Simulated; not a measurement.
# TaBi6K2, r2SCAN: a self-consistent calculation at fixed positions

Program: an electronic-structure code (development build), plane waves with its own PAW datasets. The cell is a known structure type with other elements put in, at an estimated volume. It was generated, and needn't be a real material.

## Input

Lengths are in Å, energies in eV and positions fractional. Keys for the starting density, mixing and convergence are left out.

```yaml
crystal:
  lattice:
    - [0.0, 5.164227, 5.164227]
    - [5.164227, 0.0, 5.164227]
    - [5.164227, 5.164227, 0.0]
  atoms:
    - { symbol: Ta, position: [0.0, 0.0, 0.0] }
    - { symbol: Bi, position: [0.7601, 0.2399, 0.7601] }
    - { symbol: Bi, position: [0.7601, 0.2399, 0.2399] }
    - { symbol: Bi, position: [0.2399, 0.7601, 0.2399] }
    - { symbol: Bi, position: [0.2399, 0.7601, 0.7601] }
    - { symbol: Bi, position: [0.7601, 0.7601, 0.2399] }
    - { symbol: Bi, position: [0.2399, 0.2399, 0.7601] }
    - { symbol: K, position: [0.75, 0.75, 0.75] }
    - { symbol: K, position: [0.25, 0.25, 0.25] }
kpoints:
  mp_grid: { grid: [3, 3, 3], shift: [0.0, 0.0, 0.0] }
magnetization:
  spin_polarized: false
scf:
  occupations: { method: fermi_dirac }
  lower_state_search: "off"
hamiltonian:
  pseudopotentials: { kind: paw }
  xc: r2scan
basis:
  ecutwfc: 500
```

## Result

- Free energy: -87490.6749 eV per cell, -9721.1861 eV per atom (its zero depends on the PAW datasets)
- Energy extrapolated to zero smearing: -87490.6119 eV per cell
- Valence electrons: 121
- k-points at the start of the run: 4
- Spin: not polarised

Electrons near each atom are the smooth valence density's integral over a sphere (radii in Å: Ta 1.40, Bi 1.40, K 1.40). The spheres may overlap, only waves up to 11 Å⁻¹ are summed, and the values aren't ionic charges.

| Atom | Electrons |
|---|---|
| Ta 1 | 12.32 |
| Bi 2 | 13.00 |
| Bi 3 | 13.00 |
| Bi 4 | 13.00 |
| Bi 5 | 13.00 |
| Bi 6 | 13.00 |
| Bi 7 | 13.00 |
| K 8 | 7.87 |
| K 9 | 7.87 |

Long-wave Fourier components of the smooth valence density, as its integral over the cell times exp(-iG·r), in electrons:

| h k l | d, Å | Re | Im |
|---|---|---|---|
| 0 0 1 | 5.963 | 15.5 | 0.00 |
| 0 1 0 | 5.963 | 15.5 | 0.00 |
| 1 0 0 | 5.963 | 15.5 | 0.00 |
| 1 1 1 | 5.963 | 15.5 | 0.00 |
| 0 1 1 | 5.164 | 20.0 | 0.00 |
| 1 0 1 | 5.164 | 20.0 | 0.00 |
| 1 1 0 | 5.164 | 20.0 | 0.00 |
| 0 1 -1 | 3.652 | 1.19 | 0.00 |
| 1 0 -1 | 3.652 | 1.19 | 0.00 |
| 1 1 2 | 3.652 | 1.19 | 0.00 |
| 1 2 1 | 3.652 | 1.19 | 0.00 |
| 1 -1 0 | 3.652 | 1.19 | 0.00 |
| 2 1 1 | 3.652 | 1.19 | 0.00 |
| 0 1 2 | 3.114 | 5.94 | 0.00 |

This state isn't known to be the ground state.
